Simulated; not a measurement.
# H4La2, PBE +U with spin-orbit coupling: a self-consistent calculation at fixed positions

Program: an electronic-structure code (development build), plane waves with its own PAW datasets. The cell is a known structure type with other elements put in, at an estimated volume. It was generated, and needn't be a real material.

## Input

Lengths are in Å, energies in eV and positions fractional. Keys for the starting density, mixing and convergence are left out.

```yaml
crystal:
  lattice:
    - [5.323564, 0.0, 0.0]
    - [0.0, 5.323564, 0.0]
    - [0.0, 0.0, 3.560004]
  atoms:
    - { symbol: H, position: [0.306, 0.306, 0.0] }
    - { symbol: H, position: [0.194, 0.806, 0.5] }
    - { symbol: H, position: [0.694, 0.694, 0.0] }
    - { symbol: H, position: [0.806, 0.194, 0.5] }
    - { symbol: La, position: [0.0, 0.0, 0.0] }
    - { symbol: La, position: [0.5, 0.5, 0.5] }
kpoints:
  mp_grid: { grid: [4, 4, 5], shift: [0.0, 0.0, 0.5] }
magnetization:
  noncollinear: true
  spin_orbit: true
scf:
  occupations: { method: fermi_dirac }
hamiltonian:
  pseudopotentials: { kind: paw_fr }
  xc: pbe
  hubbard:
    projectors: all-electron-ortho-atomic
    sites: [{ species: La, l: f, u_eff: 5.41 }]
basis:
  ecutwfc: 420
```

## Result

- Free energy: -12575.5310 eV per cell, -2095.9218 eV per atom (its zero depends on the PAW datasets)
- Energy extrapolated to zero smearing: -12575.4617 eV per cell
- Valence electrons: 26
- k-points at the start of the run: 18
- Spin: spinor wavefunctions, with every site's spin moment under 0.01 μB

Electrons near each atom are the smooth valence density's integral over a sphere (radii in Å: H 0.66, La 1.40). The spheres may overlap, only waves up to 11 Å⁻¹ are summed, and the values aren't ionic charges.

| Atom | Electrons |
|---|---|
| H 1 | 0.69 |
| H 2 | 0.69 |
| H 3 | 0.69 |
| H 4 | 0.69 |
| La 5 | 8.20 |
| La 6 | 8.20 |

Eigenvalues of the Hubbard occupation matrices (spin and orbital together):

- La 5 4f: 0.00 0.00 0.00 0.00 0.00 0.00 0.00 0.00 0.01 0.01 0.01 0.01 0.01 0.01
- La 6 4f: 0.00 0.00 0.00 0.00 0.00 0.00 0.00 0.00 0.01 0.01 0.01 0.01 0.01 0.01

Long-wave Fourier components of the smooth valence density, as its integral over the cell times exp(-iG·r), in electrons:

| h k l | d, Å | Re | Im |
|---|---|---|---|
| 1 1 0 | 3.764 | 11.4 | 0.00 |
| 1 -1 0 | 3.764 | 11.4 | 0.00 |
| 0 1 1 | 2.959 | 6.67 | 0.00 |
| 0 1 -1 | 2.959 | 6.67 | 0.00 |
| 1 0 1 | 2.959 | 6.67 | 0.00 |
| 1 0 -1 | 2.959 | 6.67 | 0.00 |
| 0 2 0 | 2.662 | 4.26 | 0.00 |
| 2 0 0 | 2.662 | 4.26 | 0.00 |
| 1 1 1 | 2.587 | -2.55 | 0.00 |
| 1 1 -1 | 2.587 | -2.55 | 0.00 |
| 1 -1 1 | 2.587 | 2.55 | 0.00 |
| 1 -1 -1 | 2.587 | 2.55 | 0.00 |
| 1 2 0 | 2.381 | 1.54 | 0.00 |
| 1 -2 0 | 2.381 | -1.54 | 0.00 |

This state isn't known to be the ground state.
